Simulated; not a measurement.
# PSb, a composed functional: a self-consistent calculation at fixed positions

Program: an electronic-structure code (development build), plane waves with its own PAW datasets. The cell is a known structure type with other elements put in, then strained and with its atoms displaced. It was generated, and needn't be a real material.

## Input

Lengths are in Å, energies in eV and positions fractional. Keys for the starting density, mixing and convergence are left out.

```yaml
crystal:
  lattice:
    - [1.934552, 3.480482, 0.141587]
    - [-1.899321, 3.460141, 0.094685]
    - [0.030344, -2.19113, 3.390595]
  atoms:
    - { symbol: P, position: [0.128423, 0.960084, 0.063954] }
    - { symbol: Sb, position: [0.470867, 0.459979, 0.587082] }
kpoints:
  mp_grid: { grid: [4, 4, 3], shift: [0, 0, 0] }
magnetization:
  spin_polarized: false
scf:
  occupations: { method: fermi_dirac }
hamiltonian:
  pseudopotentials: { kind: paw }
  xc:
    exchange: pbe
    correlation: pbe
    exx: [{ coeff: 0.384, omega: 1.077 }, { coeff: 0.092 }]
basis:
  ecutwfc: 420
```

## Result

The hybrid ran on the mesh above. Its free energy and density were then corrected to a 6×6×5 mesh, by adding the change that a PBE run showed between the two meshes.

- Free energy: -7245.5743 eV per cell, -3622.7872 eV per atom (its zero depends on the PAW datasets)
- Valence electrons: 20
- k-points at the start of the run: 26
- Spin: not polarised

Electrons near each atom are the smooth valence density's integral over a sphere (radii in Å: P 1.39, Sb 1.40). The spheres may overlap, only waves up to 11 Å⁻¹ are summed, and the values aren't ionic charges.

| Atom | Electrons |
|---|---|
| P 1 | 4.56 |
| Sb 2 | 13.13 |

Long-wave Fourier components of the smooth valence density, as its integral over the cell times exp(-iG·r), in electrons:

| h k l | d, Å | Re | Im |
|---|---|---|---|
| 0 0 1 | 3.462 | -6.26 | 4.21 |
| 1 0 0 | 3.255 | -7.81 | -3.15 |
| 1 1 -1 | 3.220 | -3.23 | -8.02 |
| 0 1 0 | 3.192 | -7.04 | -1.81 |
| 1 1 0 | 2.978 | 9.49 | 2.75 |
| 0 1 -1 | 2.794 | 7.00 | 6.86 |
| 1 0 -1 | 2.757 | 7.45 | 4.84 |
| 1 0 1 | 2.113 | 6.04 | -2.67 |
| 0 1 1 | 2.063 | 6.19 | -1.80 |
| 1 1 -2 | 2.012 | 0.53 | 5.94 |
| 2 1 -1 | 1.986 | 2.40 | 5.12 |
| 1 2 -1 | 1.970 | 2.16 | 5.47 |
| 1 -1 0 | 1.917 | 5.60 | -0.52 |
| 1 1 1 | 1.839 | -5.14 | 0.64 |

This state isn't known to be the ground state.
